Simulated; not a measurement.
# Be15O16, r2SCAN: a self-consistent calculation at fixed positions

Program: an electronic-structure code (development build), plane waves with its own PAW datasets. The cell is a crystal's, with a point defect. It was generated, and needn't be a real material.

## Input

Lengths are in Å, energies in eV and positions fractional. Keys for the starting density, mixing and convergence are left out.

```yaml
crystal:
  lattice:
    - [5.37516604, 0.0, 0.0]
    - [-2.68758302, 4.65503034, 0.0]
    - [0.0, 0.0, 8.68089315]
  atoms:
    - { symbol: Be, position: [0.166666667, 0.833333333, 0.5] }
    - { symbol: Be, position: [0.166666667, 0.333333333, 0.0] }
    - { symbol: Be, position: [0.166666667, 0.333333333, 0.5] }
    - { symbol: Be, position: [0.666666667, 0.833333333, 0.0] }
    - { symbol: Be, position: [0.666666667, 0.833333333, 0.5] }
    - { symbol: Be, position: [0.666666667, 0.333333333, 0.0] }
    - { symbol: Be, position: [0.666666667, 0.333333333, 0.5] }
    - { symbol: Be, position: [0.333333333, 0.666666667, 0.25] }
    - { symbol: Be, position: [0.333333333, 0.666666667, 0.75] }
    - { symbol: Be, position: [0.333333333, 0.166666667, 0.25] }
    - { symbol: Be, position: [0.333333333, 0.166666667, 0.75] }
    - { symbol: Be, position: [0.833333333, 0.666666667, 0.25] }
    - { symbol: Be, position: [0.833333333, 0.666666667, 0.75] }
    - { symbol: Be, position: [0.833333333, 0.166666667, 0.25] }
    - { symbol: Be, position: [0.833333333, 0.166666667, 0.75] }
    - { symbol: O, position: [0.166666667, 0.833333333, 0.197170075], spin: 0.25 }
    - { symbol: O, position: [0.166666667, 0.833333333, 0.6895] }
    - { symbol: O, position: [0.166666667, 0.333333333, 0.1895] }
    - { symbol: O, position: [0.166666667, 0.333333333, 0.6895] }
    - { symbol: O, position: [0.666666667, 0.833333333, 0.1895] }
    - { symbol: O, position: [0.666666667, 0.833333333, 0.6895] }
    - { symbol: O, position: [0.666666667, 0.333333333, 0.1895] }
    - { symbol: O, position: [0.666666667, 0.333333333, 0.6895] }
    - { symbol: O, position: [0.333333333, 0.666666667, 0.4395] }
    - { symbol: O, position: [0.340107558, 0.659892442, 0.937040957], spin: 0.25 }
    - { symbol: O, position: [0.333333333, 0.166666667, 0.4395] }
    - { symbol: O, position: [0.340107558, 0.180215116, 0.937040957], spin: 0.25 }
    - { symbol: O, position: [0.833333333, 0.666666667, 0.4395] }
    - { symbol: O, position: [0.819784884, 0.659892442, 0.937040957], spin: 0.25 }
    - { symbol: O, position: [0.833333333, 0.166666667, 0.4395] }
    - { symbol: O, position: [0.833333333, 0.166666667, 0.9395] }
kpoints:
  mp_grid: { grid: [4, 4, 2], shift: [0.0, 0.0, 0.5] }
magnetization:
  spin_polarized: true
scf:
  occupations: { method: fermi_dirac }
hamiltonian:
  pseudopotentials: { kind: paw }
  xc: r2scan
basis:
  ecutwfc: 500
total_charge: -1
```

## Result

- Free energy: -10535.5797 eV per cell, -339.8574 eV per atom (its zero depends on the PAW datasets)
- Energy extrapolated to zero smearing: -10535.5312 eV per cell
- Valence electrons: 127
- k-points at the start of the run: 5
- Spin: collinear
- Total spin moment of the cell: about 1.0 μB

Electrons near each atom are the smooth valence density's integral over a sphere (radii in Å: Be 1.31, O 0.95). The spheres may overlap, only waves up to 11 Å⁻¹ are summed, and the values aren't ionic charges. The spin moments are the program's own, from other spheres that don't overlap.

| Atom | Electrons | Spin moment, μB |
|---|---|---|
| Be 1 | 4.57 | 0.00 |
| Be 2 | 4.69 | 0.00 |
| Be 3 | 4.58 | 0.00 |
| Be 4 | 4.69 | 0.00 |
| Be 5 | 4.58 | 0.00 |
| Be 6 | 4.69 | 0.00 |
| Be 7 | 4.58 | 0.00 |
| Be 8 | 4.64 | 0.00 |
| Be 9 | 4.62 | 0.00 |
| Be 10 | 4.64 | 0.00 |
| Be 11 | 4.62 | 0.00 |
| Be 12 | 4.64 | 0.00 |
| Be 13 | 4.62 | 0.00 |
| Be 14 | 4.57 | 0.00 |
| Be 15 | 4.56 | 0.00 |
| O 16 | 5.91 | 0.07 |
| O 17 | 5.99 | 0.01 |
| O 18 | 6.00 | 0.00 |
| O 19 | 6.00 | 0.00 |
| O 20 | 6.00 | 0.00 |
| O 21 | 6.00 | 0.00 |
| O 22 | 6.00 | 0.00 |
| O 23 | 6.00 | 0.00 |
| O 24 | 6.00 | 0.00 |
| O 25 | 5.84 | 0.24 |
| O 26 | 6.00 | 0.00 |
| O 27 | 5.84 | 0.24 |
| O 28 | 6.00 | 0.00 |
| O 29 | 5.84 | 0.24 |
| O 30 | 6.00 | 0.00 |
| O 31 | 5.99 | 0.00 |

Long-wave Fourier components of the smooth valence density, as its integral over the cell times exp(-iG·r), in electrons:

| h k l | d, Å | Re | Im |
|---|---|---|---|
| 0 0 1 | 8.681 | -1.86 | 0.09 |
| 0 1 0 | 4.655 | -1.30 | -1.27 |
| 1 0 0 | 4.655 | -1.30 | 1.27 |
| 1 -1 0 | 4.655 | 1.30 | 1.27 |
| 0 0 2 | 4.340 | -1.70 | 0.71 |
| 0 1 1 | 4.102 | -1.01 | -1.83 |
| 0 1 -1 | 4.102 | -1.51 | -0.96 |
| 1 0 1 | 4.102 | -1.51 | 0.96 |
| 1 0 -1 | 4.102 | -1.01 | 1.83 |
| 1 -1 1 | 4.102 | 1.01 | 1.83 |
| 1 -1 -1 | 4.102 | 1.51 | 0.96 |
| 0 1 2 | 3.175 | -0.97 | -1.57 |
| 0 1 -2 | 3.175 | -0.82 | -0.76 |
| 1 0 2 | 3.175 | -0.82 | 0.76 |

This state isn't known to be the ground state.
